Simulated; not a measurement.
# Dy2C4Ni2, PBE: a self-consistent calculation at fixed positions

Program: an electronic-structure code (development build), plane waves with its own PAW datasets. The cell is strained, with displaced atoms. It was generated, and needn't be a real material.

## Input

Lengths are in Å, energies in eV and positions fractional. Keys for the starting density, mixing and convergence are left out.

```yaml
crystal:
  lattice:
    - [-6.946623, 0.134421, 0.034376]
    - [0.027919, -2.267813, 2.975074]
    - [-0.05704, 2.241734, 2.955616]
  atoms:
    - { symbol: Dy, position: [0.003072, 0.00301, 0.999702] }
    - { symbol: Dy, position: [0.500071, 0.006173, 0.992679] }
    - { symbol: C, position: [0.255785, 0.135994, 0.455458] }
    - { symbol: C, position: [0.752045, 0.140691, 0.446047] }
    - { symbol: C, position: [0.256351, 0.457459, 0.135141] }
    - { symbol: C, position: [0.744036, 0.453409, 0.142119] }
    - { symbol: Ni, position: [0.259506, 0.627043, 0.622831] }
    - { symbol: Ni, position: [0.753965, 0.613308, 0.629953] }
kpoints:
  mp_grid: { grid: [3, 5, 5], shift: [0.0, 0.0, 0.0] }
magnetization:
  spin_polarized: true
scf:
  occupations: { method: fermi_dirac }
hamiltonian:
  pseudopotentials: { kind: paw }
  xc: pbe
basis:
  ecutwfc: 420
```

## Result

- Free energy: -33895.8509 eV per cell, -4236.9814 eV per atom (its zero depends on the PAW datasets)
- Energy extrapolated to zero smearing: -33895.6898 eV per cell
- Valence electrons: 92
- k-points at the start of the run: 38
- Spin: collinear
- Total spin moment of the cell: about 9.5 μB

Electrons near each atom are the smooth valence density's integral over a sphere (radii in Å: Dy 1.40, C 1.06, Ni 1.38). The spheres may overlap, only waves up to 11 Å⁻¹ are summed, and the values aren't ionic charges. The spin moments are the program's own, from other spheres that don't overlap.

| Atom | Electrons | Spin moment, μB |
|---|---|---|
| Dy 1 | 17.94 | 4.67 |
| Dy 2 | 17.99 | 4.69 |
| C 3 | 4.18 | -0.01 |
| C 4 | 4.22 | -0.01 |
| C 5 | 4.17 | -0.01 |
| C 6 | 4.27 | -0.01 |
| Ni 7 | 18.64 | 0.01 |
| Ni 8 | 18.57 | 0.03 |

Long-wave Fourier components of the smooth valence density, as its integral over the cell times exp(-iG·r), in electrons:

| h k l | d, Å | Re | Im |
|---|---|---|---|
| 1 0 0 | 6.943 | -0.97 | -0.32 |
| 0 1 0 | 3.604 | 5.23 | 13.7 |
| 0 0 1 | 3.573 | 5.99 | 15.8 |
| 2 0 0 | 3.471 | -11.8 | 2.18 |
| 1 -1 0 | 3.231 | -0.51 | -1.13 |
| 1 0 1 | 3.225 | 0.05 | -0.61 |
| 1 1 0 | 3.167 | 1.45 | -1.15 |
| 1 0 -1 | 3.131 | 0.53 | 0.88 |
| 0 1 1 | 2.965 | 17.6 | -22.2 |
| 1 1 1 | 2.737 | 0.23 | 0.34 |
| 1 -1 -1 | 2.717 | 0.17 | 0.25 |
| 2 0 1 | 2.536 | 39.0 | -15.2 |
| 2 -1 0 | 2.531 | 42.4 | 11.8 |
| 2 1 0 | 2.470 | 38.9 | -15.3 |

This state isn't known to be the ground state. An open f shell has many self-consistent states, and a run often ends in a higher one.
